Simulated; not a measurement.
# Ag2Ce2, PBE: a self-consistent calculation at fixed positions

Program: an electronic-structure code (development build), plane waves with its own PAW datasets. The cell matches entry 1509184 of the Crystallography Open Database, at 0.994 times its volume per atom.

## Input

Lengths are in Å, energies in eV and positions fractional. Keys for the starting density, mixing and convergence are left out.

```yaml
crystal:
  lattice:
    - [3.73083878, 3.73083878, 0.0]
    - [3.73083878, -3.73083878, 0.0]
    - [0.0, 0.0, 3.80268162]
  symmetry: { detect: false, time_reversal: true }
  atoms:
    - { symbol: Ag, position: [0.0, 0.0, 0.0] }
    - { symbol: Ag, position: [0.5, 0.5, 0.0] }
    - { symbol: Ce, position: [0.0, 0.5, 0.5], spin: 1.0 }
    - { symbol: Ce, position: [0.5, 0.0, 0.5], spin: 1.0 }
kpoints:
  mp_grid: { grid: [4, 4, 5], shift: [0.5, 0.5, 0.0] }
magnetization:
  spin_polarized: true
scf:
  occupations: { method: gaussian, width: 0.0365 }
  lower_state_search: "off"
hamiltonian:
  pseudopotentials: { kind: paw }
  xc: pbe
basis:
  ecutwfc: 420
```

## Result

- Free energy: -28332.5608 eV per cell, -7083.1402 eV per atom (its zero depends on the PAW datasets)
- Energy extrapolated to zero smearing: -28332.5556 eV per cell
- Valence electrons: 62
- k-points at the start of the run: 40
- Spin: collinear
- Total spin moment of the cell: about 2.4 μB

Electrons near each atom are the smooth valence density's integral over a sphere (radii in Å: Ag 1.40, Ce 1.40). The spheres may overlap, only waves up to 11 Å⁻¹ are summed, and the values aren't ionic charges. The spin moments are the program's own, from other spheres that don't overlap.

| Atom | Electrons | Spin moment, μB |
|---|---|---|
| Ag 1 | 18.09 | 0.02 |
| Ag 2 | 18.09 | 0.02 |
| Ce 3 | 9.30 | 1.02 |
| Ce 4 | 9.30 | 1.02 |

Long-wave Fourier components of the smooth valence density, as its integral over the cell times exp(-iG·r), in electrons:

| h k l | d, Å | Re | Im |
|---|---|---|---|
| 0 0 1 | 3.803 | 16.5 | 0.00 |
| 1 1 0 | 3.731 | 16.6 | 0.00 |
| 1 -1 0 | 3.731 | 16.6 | 0.00 |
| 1 1 1 | 2.663 | 30.2 | 0.00 |
| 1 1 -1 | 2.663 | 30.2 | 0.00 |
| 1 -1 1 | 2.663 | 30.2 | 0.00 |
| 1 -1 -1 | 2.663 | 30.2 | 0.00 |
| 0 2 0 | 2.638 | 29.8 | 0.00 |
| 2 0 0 | 2.638 | 29.8 | 0.00 |
| 0 2 1 | 2.168 | 13.9 | 0.00 |
| 0 2 -1 | 2.168 | 13.9 | 0.00 |
| 2 0 1 | 2.168 | 13.9 | 0.00 |
| 2 0 -1 | 2.168 | 13.9 | 0.00 |
| 0 0 2 | 1.901 | 17.9 | 0.00 |

This state isn't known to be the ground state. An open f shell has many self-consistent states, and a run often ends in a higher one.
